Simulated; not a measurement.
# O2NaTl, a composed functional: a self-consistent calculation at fixed positions

Program: an electronic-structure code (development build), plane waves with its own PAW datasets. The cell matches entry 1538285 of the Crystallography Open Database, at 1.031 times its volume per atom.

## Input

Lengths are in Å, energies in eV and positions fractional. Keys for the starting density, mixing and convergence are left out.

```yaml
crystal:
  lattice:
    - [1.691991, 2.93061, 0.0]
    - [-1.691991, 2.93061, 0.0]
    - [0.0, -1.95374, 5.555792]
  atoms:
    - { symbol: O, position: [0.25, 0.25, 0.75] }
    - { symbol: O, position: [0.75, 0.75, 0.25] }
    - { symbol: Na, position: [0.5, 0.5, 0.5] }
    - { symbol: Tl, position: [0.0, 0.0, 0.0] }
kpoints:
  mp_grid: { grid: [6, 6, 3], shift: [0.0, 0.0, 0.0] }
magnetization:
  spin_polarized: false
scf:
  occupations: { method: fermi_dirac, width: 0.0682 }
  lower_state_search: "off"
hamiltonian:
  pseudopotentials: { kind: paw }
  xc: { exchange: { b88: 0.68, slater: 0.32 }, correlation: lyp }
basis:
  ecutwfc: 420
```

## Result

- Free energy: -13935.4534 eV per cell, -3483.8634 eV per atom (its zero depends on the PAW datasets)
- Energy extrapolated to zero smearing: -13935.4529 eV per cell
- Valence electrons: 34
- k-points at the start of the run: 34
- Spin: not polarised

Electrons near each atom are the smooth valence density's integral over a sphere (radii in Å: O 0.95, Na 1.40, Tl 1.40). The spheres may overlap, only waves up to 11 Å⁻¹ are summed, and the values aren't ionic charges.

| Atom | Electrons |
|---|---|
| O 1 | 5.52 |
| O 2 | 5.52 |
| Na 3 | 8.46 |
| Tl 4 | 11.20 |

Long-wave Fourier components of the smooth valence density, as its integral over the cell times exp(-iG·r), in electrons:

| h k l | d, Å | Re | Im |
|---|---|---|---|
| 0 0 1 | 5.556 | 2.39 | 0.00 |
| 0 1 0 | 2.886 | 0.05 | 0.00 |
| 1 0 0 | 2.886 | 0.05 | 0.00 |
| 1 1 -1 | 2.886 | 0.05 | 0.00 |
| 0 0 2 | 2.778 | 4.31 | 0.00 |
| 1 0 -1 | 2.765 | 4.27 | 0.00 |
| 0 1 -1 | 2.765 | 4.27 | 0.00 |
| 1 1 0 | 2.765 | 4.27 | 0.00 |
| 1 0 1 | 2.397 | 18.7 | 0.00 |
| 1 1 -2 | 2.397 | 18.7 | 0.00 |
| 0 1 1 | 2.397 | 18.7 | 0.00 |
| 1 0 -2 | 2.201 | -1.10 | 0.00 |
| 0 1 -2 | 2.201 | -1.10 | 0.00 |
| 1 1 1 | 2.201 | -1.10 | 0.00 |

This state isn't known to be the ground state.
